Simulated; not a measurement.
# Nd2F2S2, a composed functional: a self-consistent calculation at fixed positions

Program: an electronic-structure code (development build), plane waves with its own PAW datasets. The cell is a slab in vacuum. It was generated, and needn't be a real material.

## Input

Lengths are in Å, energies in eV and positions fractional. Keys for the starting density, mixing and convergence are left out.

```yaml
crystal:
  lattice:
    - [3.834991, 0.0, 0.0]
    - [0.08641, -6.636205, 0.0]
    - [0.0, 0.0, 19.30190473]
  atoms:
    - { symbol: Nd, position: [0.158968, 0.260036, 0.44037105], spin: 3.0 }
    - { symbol: Nd, position: [0.822528, 0.800244, 0.54193423], spin: 3.0 }
    - { symbol: F, position: [0.823263, 0.034719, 0.44553225], spin: 0.0 }
    - { symbol: F, position: [0.197495, 0.015413, 0.55673133], spin: 0.0 }
    - { symbol: S, position: [0.193886, 0.647095, 0.44547832], spin: 0.0 }
    - { symbol: S, position: [0.777909, 0.354492, 0.55962895], spin: 0.0 }
kpoints:
  mp_grid: { grid: [5, 3, 1], shift: [0.5, 0.0, 0.0] }
magnetization:
  spin_polarized: true
scf:
  occupations: { method: fermi_dirac }
hamiltonian:
  pseudopotentials: { kind: paw }
  xc:
    exchange: { pbe: { weight: 1.0, kappa: 1.269, mu: 0.161 } }
    correlation: pbe
efield:
  axis: 3
  dipole_correction: true
  amplitude: 0.069
basis:
  ecutwfc: 420
```

## Result

- Free energy: -17939.5916 eV per cell, -2989.9319 eV per atom (its zero depends on the PAW datasets)
- Energy extrapolated to zero smearing: -17939.4892 eV per cell
- Valence electrons: 54
- k-points at the start of the run: 8
- Spin: collinear
- Total spin moment of the cell: about 6.0 μB

Electrons near each atom are the smooth valence density's integral over a sphere (radii in Å: Nd 1.40, F 0.96, S 1.32). The spheres may overlap, only waves up to 11 Å⁻¹ are summed, and the values aren't ionic charges. The spin moments are the program's own, from other spheres that don't overlap.

| Atom | Electrons | Spin moment, μB |
|---|---|---|
| Nd 1 | 11.77 | 2.87 |
| Nd 2 | 11.67 | 2.89 |
| F 3 | 6.78 | -0.02 |
| F 4 | 6.73 | -0.02 |
| S 5 | 5.40 | -0.11 |
| S 6 | 5.17 | -0.22 |

Long-wave Fourier components of the smooth valence density, as the integral over the cell of the density times exp(-iG·r), in electrons:

| h k l | d, Å | Re | Im |
|---|---|---|---|
| 0 0 1 | 19.302 | -50.1 | -1.14 |
| 0 0 2 | 9.651 | 39.4 | 1.84 |
| 0 1 0 | 6.636 | 9.51 | -2.62 |
| 0 0 3 | 6.434 | -24.8 | -1.86 |
| 0 1 1 | 6.276 | -13.0 | 3.21 |
| 0 1 -1 | 6.276 | -5.11 | 0.85 |
| 0 1 2 | 5.468 | 15.0 | -2.63 |
| 0 1 -2 | 5.468 | 0.41 | 1.69 |
| 0 0 4 | 4.825 | 9.28 | 1.21 |
| 0 1 3 | 4.619 | -15.1 | 1.23 |
| 0 1 -3 | 4.619 | 4.07 | -4.36 |
| 0 1 4 | 3.903 | 13.2 | 0.44 |
| 0 1 -4 | 3.903 | -7.86 | 6.47 |
| 0 0 5 | 3.860 | 4.08 | -0.12 |

This state isn't known to be the ground state. An open f shell has many self-consistent states, and a run often ends in a higher one.
